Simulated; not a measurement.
# NaZn4As3GaAuLi2, r2SCAN: a self-consistent calculation at fixed positions

Program: an electronic-structure code (development build), plane waves with its own PAW datasets. The cell is a stack of two films. It was generated, and needn't be a real material.

## Input

Lengths are in Å, energies in eV and positions fractional. Keys for the starting density, mixing and convergence are left out.

```yaml
crystal:
  lattice:
    - [4.167572, -0.001945, 0.004551]
    - [2.082099, 3.664888, -0.017428]
    - [0.016195, -0.080968, 15.051407]
  atoms:
    - { symbol: Na, position: [0.39753, 0.18876, 0.470887] }
    - { symbol: Zn, position: [0.075139, 0.869296, 0.31816] }
    - { symbol: Zn, position: [0.727576, 0.531336, 0.627251] }
    - { symbol: Zn, position: [0.40011, 0.179957, 0.065106] }
    - { symbol: Zn, position: [0.729074, 0.535171, 0.196645] }
    - { symbol: As, position: [0.088052, 0.875923, 0.595417] }
    - { symbol: As, position: [0.754587, 0.535623, 0.348556] }
    - { symbol: As, position: [0.060497, 0.879892, 0.128637] }
    - { symbol: Ga, position: [0.767477, 0.071259, 0.811894] }
    - { symbol: Au, position: [0.432894, 0.744547, 0.752354] }
    - { symbol: Li, position: [0.434476, 0.736125, 0.93599] }
    - { symbol: Li, position: [0.109137, 0.405359, 0.879829] }
kpoints:
  mp_grid: { grid: [5, 5, 2], shift: [0.5, 0.5, 0.0] }
magnetization:
  spin_polarized: false
scf:
  occupations: { method: fermi_dirac }
  lower_state_search: "off"
hamiltonian:
  pseudopotentials: { kind: paw }
  xc: r2scan
basis:
  ecutwfc: 500
```

## Result

- Free energy: -46751.0226 eV per cell, -3895.9186 eV per atom (its zero depends on the PAW datasets)
- Energy extrapolated to zero smearing: -46750.9843 eV per cell
- Valence electrons: 140
- k-points at the start of the run: 26
- Spin: not polarised

Electrons near each atom are the smooth valence density's integral over a sphere (radii in Å: Na 1.40, Zn 1.40, As 1.40, Ga 1.40, Au 1.40, Li 1.40). The spheres may overlap, only waves up to 11 Å⁻¹ are summed, and the values aren't ionic charges.

| Atom | Electrons |
|---|---|
| Na 1 | 8.25 |
| Zn 2 | 11.31 |
| Zn 3 | 11.79 |
| Zn 4 | 11.19 |
| Zn 5 | 11.38 |
| As 6 | 14.20 |
| As 7 | 14.36 |
| As 8 | 14.20 |
| Ga 9 | 12.08 |
| Au 10 | 18.17 |
| Li 11 | 2.63 |
| Li 12 | 2.76 |

Long-wave Fourier components of the smooth valence density, as its integral over the cell times exp(-iG·r), in electrons:

| h k l | d, Å | Re | Im |
|---|---|---|---|
| 0 0 1 | 15.051 | -7.76 | -0.46 |
| 0 0 2 | 7.525 | -25.1 | -15.0 |
| 0 0 3 | 5.017 | -0.39 | -14.1 |
| 0 0 4 | 3.763 | -20.9 | -26.8 |
| 0 1 0 | 3.666 | 6.77 | 24.0 |
| 1 0 0 | 3.624 | 1.35 | 7.78 |
| 1 1 0 | 3.622 | 21.9 | -16.7 |
| 0 1 -1 | 3.570 | 13.3 | -16.0 |
| 0 1 1 | 3.553 | 5.22 | 0.66 |
| 1 0 1 | 3.530 | -2.99 | -21.4 |
| 1 1 -1 | 3.524 | -4.24 | 3.75 |
| 1 1 1 | 3.518 | -2.86 | 18.5 |
| 1 0 -1 | 3.518 | -7.67 | 11.5 |
| 0 1 -2 | 3.310 | -0.67 | -20.5 |

This state isn't known to be the ground state.
